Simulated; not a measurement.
# Pt2F7, a composed functional: a self-consistent calculation at fixed positions

Program: an electronic-structure code (development build), plane waves with its own PAW datasets. The cell is a crystal's, with a point defect. It was generated, and needn't be a real material.

## Input

Lengths are in Å, energies in eV and positions fractional. Keys for the starting density, mixing and convergence are left out.

```yaml
crystal:
  lattice:
    - [-0.135627, 4.854295, 2.975792]
    - [0.080093, -4.782469, 2.85905]
    - [4.937306, -0.147328, -2.964039]
  atoms:
    - { symbol: Pt, position: [0.044875, 0.019898, 0.992824] }
    - { symbol: Pt, position: [0.735475, 0.28107, 0.51329] }
    - { symbol: F, position: [0.300436, 0.036101, 0.328933] }
    - { symbol: F, position: [0.683171, 0.97525, 0.674884] }
    - { symbol: F, position: [0.684556, 0.938831, 0.20395] }
    - { symbol: F, position: [0.798704, 0.568657, 0.843328] }
    - { symbol: F, position: [0.771247, 0.46596, 0.322567] }
    - { symbol: F, position: [0.166655, 0.450036, 0.67369] }
    - { symbol: F, position: [0.225961, 0.993635, 0.819887] }
kpoints:
  mp_grid: { grid: [4, 4, 4], shift: [0.0, 0.0, 0.0] }
magnetization:
  spin_polarized: false
scf:
  occupations: { method: fermi_dirac }
  lower_state_search: "off"
hamiltonian:
  pseudopotentials: { kind: paw }
  xc: { exchange: { rpbe: 0.29, rpw86: 0.71 }, correlation: pbe }
total_charge: 1
basis:
  ecutwfc: 420
```

## Result

- Free energy: -30853.2697 eV per cell, -3428.1411 eV per atom (its zero depends on the PAW datasets)
- Energy extrapolated to zero smearing: -30853.1664 eV per cell
- Valence electrons: 84
- k-points at the start of the run: 36
- Spin: not polarised

Electrons near each atom are the smooth valence density's integral over a sphere (radii in Å: Pt 1.40, F 0.96). The spheres may overlap, only waves up to 11 Å⁻¹ are summed, and the values aren't ionic charges.

| Atom | Electrons |
|---|---|
| Pt 1 | 17.32 |
| Pt 2 | 17.78 |
| F 3 | 6.72 |
| F 4 | 6.61 |
| F 5 | 6.53 |
| F 6 | 6.65 |
| F 7 | 6.87 |
| F 8 | 6.59 |
| F 9 | 6.85 |

Long-wave Fourier components of the smooth valence density, as its integral over the cell times exp(-iG·r), in electrons:

| h k l | d, Å | Re | Im |
|---|---|---|---|
| 0 0 1 | 4.905 | -3.57 | 6.83 |
| 1 -1 0 | 4.814 | -3.97 | -12.2 |
| 1 0 -1 | 4.558 | 10.0 | -21.9 |
| 0 1 0 | 4.423 | 17.4 | -13.4 |
| 1 0 0 | 4.415 | 11.6 | 15.6 |
| 0 1 -1 | 4.397 | 17.4 | 19.3 |
| 1 -1 -1 | 3.515 | 30.1 | -3.28 |
| 1 -1 1 | 3.361 | 21.2 | -1.81 |
| 1 1 -1 | 2.916 | 5.03 | -4.33 |
| 1 0 -2 | 2.794 | 5.40 | 0.65 |
| 2 -1 -1 | 2.764 | 4.61 | -1.72 |
| 0 1 1 | 2.736 | 11.7 | 8.19 |
| 0 1 -2 | 2.717 | 3.88 | -9.69 |
| 1 -2 0 | 2.700 | 15.8 | -5.41 |

This state isn't known to be the ground state.
